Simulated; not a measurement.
# Th2H4, PBE: a self-consistent calculation at fixed positions

Program: an electronic-structure code (development build), plane waves with its own PAW datasets. The cell is disordered. It was generated, and needn't be a real material.

## Input

Lengths are in Å, energies in eV and positions fractional. Keys for the starting density, mixing and convergence are left out.

```yaml
crystal:
  lattice:
    - [5.135913, 0.032425, 0.228676]
    - [0.227203, 4.592985, -0.27993]
    - [0.308173, 0.373124, 3.713744]
  atoms:
    - { symbol: Th, position: [0.852386, 0.836651, 0.227812] }
    - { symbol: Th, position: [0.445288, 0.411197, 0.821036] }
    - { symbol: H, position: [0.286898, 0.686535, 0.33407] }
    - { symbol: H, position: [0.242822, 0.082679, 0.266194] }
    - { symbol: H, position: [0.863642, 0.161795, 0.715194] }
    - { symbol: H, position: [0.001283, 0.275936, 0.932551] }
kpoints:
  mp_grid: { grid: [4, 4, 5], shift: [0.0, 0.5, 0.5] }
magnetization:
  spin_polarized: false
scf:
  occupations: { method: fermi_dirac }
  lower_state_search: "off"
hamiltonian:
  pseudopotentials: { kind: paw }
  xc: pbe
basis:
  ecutwfc: 420
```

## Result

- Free energy: -26530.0643 eV per cell, -4421.6774 eV per atom (its zero depends on the PAW datasets)
- Energy extrapolated to zero smearing: -26529.9917 eV per cell
- Valence electrons: 28
- k-points at the start of the run: 40
- Spin: not polarised

Electrons near each atom are the smooth valence density's integral over a sphere (radii in Å: Th 1.40, H 0.66). The spheres may overlap, only waves up to 11 Å⁻¹ are summed, and the values aren't ionic charges.

| Atom | Electrons |
|---|---|
| Th 1 | 8.56 |
| Th 2 | 8.56 |
| H 3 | 0.65 |
| H 4 | 0.61 |
| H 5 | 0.65 |
| H 6 | 0.62 |

Long-wave Fourier components of the smooth valence density, as its integral over the cell times exp(-iG·r), in electrons:

| h k l | d, Å | Re | Im |
|---|---|---|---|
| 1 0 0 | 5.094 | -1.37 | 2.54 |
| 0 1 0 | 4.598 | -1.61 | 1.08 |
| 0 0 1 | 3.712 | 3.18 | -0.91 |
| 1 1 0 | 3.497 | 2.29 | 7.15 |
| 1 -1 0 | 3.335 | 8.62 | -0.16 |
| 1 0 1 | 3.196 | 1.99 | -5.20 |
| 0 1 1 | 2.942 | 4.55 | -5.78 |
| 0 1 -1 | 2.838 | -6.44 | 3.13 |
| 1 0 -1 | 2.836 | -2.35 | 4.21 |
| 1 1 1 | 2.704 | 0.49 | 3.82 |
| 1 -1 1 | 2.552 | 0.84 | -0.41 |
| 2 0 0 | 2.547 | 0.51 | 4.82 |
| 1 -1 -1 | 2.415 | 2.23 | 0.36 |
| 1 1 -1 | 2.412 | -0.36 | -1.69 |

This state isn't known to be the ground state.
